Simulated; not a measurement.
# O9Si3In, r2SCAN: a self-consistent calculation at fixed positions

Program: an electronic-structure code (development build), plane waves with its own PAW datasets. The system is an isolated atom, molecule or cluster in a periodic box.

## Input

Lengths are in Å, energies in eV and positions fractional. Keys for the starting density, mixing and convergence are left out.

```yaml
crystal:
  lattice:
    - [16.91268, 0.0, 0.0]
    - [0.0, 16.91268, 0.0]
    - [0.0, 0.0, 16.91268]
  atoms:
    - { symbol: O, position: [0.5, 0.5, 0.5] }
    - { symbol: Si, position: [0.453048412, 0.5, 0.417341499] }
    - { symbol: O, position: [0.361992283, 0.5, 0.441499494] }
    - { symbol: O, position: [0.47051856, 0.578825205, 0.36580086] }
    - { symbol: Si, position: [0.270936154, 0.5, 0.465657489] }
    - { symbol: O, position: [0.253466007, 0.578825205, 0.517198128] }
    - { symbol: O, position: [0.47051856, 0.421174795, 0.36580086] }
    - { symbol: O, position: [0.253466007, 0.421174795, 0.517198128] }
    - { symbol: O, position: [0.223984567, 0.5, 0.382998988] }
    - { symbol: In, position: [0.525186946, 0.596913674, 0.575859866] }
    - { symbol: O, position: [0.550373892, 0.5, 0.651719732] }
    - { symbol: Si, position: [0.59732548, 0.5, 0.734378233] }
    - { symbol: O, position: [0.688381609, 0.5, 0.710220238] }
kpoints:
  mp_grid: { grid: [1, 1, 1], shift: [0.0, 0.0, 0.0] }
magnetization:
  spin_polarized: true
scf:
  occupations: { method: gaussian, width: 0.0654 }
hamiltonian:
  pseudopotentials: { kind: paw }
  xc: r2scan
basis:
  ecutwfc: 500
```

## Result

- Free energy: -12633.5526 eV per cell, -971.8117 eV per atom (its zero depends on the PAW datasets)
- Energy extrapolated to zero smearing: -12633.5456 eV per cell
- Valence electrons: 79
- k-points at the start of the run: 1
- Spin: collinear
- Total spin moment of the cell: about 4.8 μB

Electrons near each atom are the smooth valence density's integral over a sphere (radii in Å: O 0.95, Si 1.40, In 1.40). The spheres may overlap, only waves up to 11 Å⁻¹ are summed, and the values aren't ionic charges. The spin moments are the program's own, from other spheres that don't overlap.

| Atom | Electrons | Spin moment, μB |
|---|---|---|
| O 1 | 5.76 | 0.24 |
| Si 2 | 7.51 | -0.01 |
| O 3 | 6.01 | 0.14 |
| O 4 | 5.53 | 0.68 |
| Si 5 | 7.52 | -0.02 |
| O 6 | 5.53 | 0.69 |
| O 7 | 5.53 | 0.68 |
| O 8 | 5.52 | 0.71 |
| O 9 | 5.52 | 0.72 |
| In 10 | 11.28 | 0.08 |
| O 11 | 5.75 | -0.01 |
| Si 12 | 5.07 | -0.06 |
| O 13 | 5.62 | -0.26 |

Long-wave Fourier components of the smooth valence density, as its integral over the cell times exp(-iG·r), in electrons:

| h k l | d, Å | Re | Im |
|---|---|---|---|
| 0 0 1 | 16.913 | -59.2 | 3.64 |
| 0 1 0 | 16.913 | -72.5 | 6.96 |
| 1 0 0 | 16.913 | -48.2 | -17.8 |
| 0 1 1 | 11.959 | 50.8 | -9.55 |
| 0 1 -1 | 11.959 | 57.1 | -2.57 |
| 1 0 1 | 11.959 | 18.0 | 17.9 |
| 1 0 -1 | 11.959 | 52.1 | 25.6 |
| 1 1 0 | 11.959 | 42.7 | 9.42 |
| 1 -1 0 | 11.959 | 44.8 | 22.9 |
| 1 1 1 | 9.764 | -11.2 | -10.9 |
| 1 1 -1 | 9.764 | -50.3 | -17.6 |
| 1 -1 1 | 9.764 | -19.0 | -21.6 |
| 1 -1 -1 | 9.764 | -46.1 | -30.3 |
| 0 0 2 | 8.456 | 21.7 | 4.23 |

This state isn't known to be the ground state.
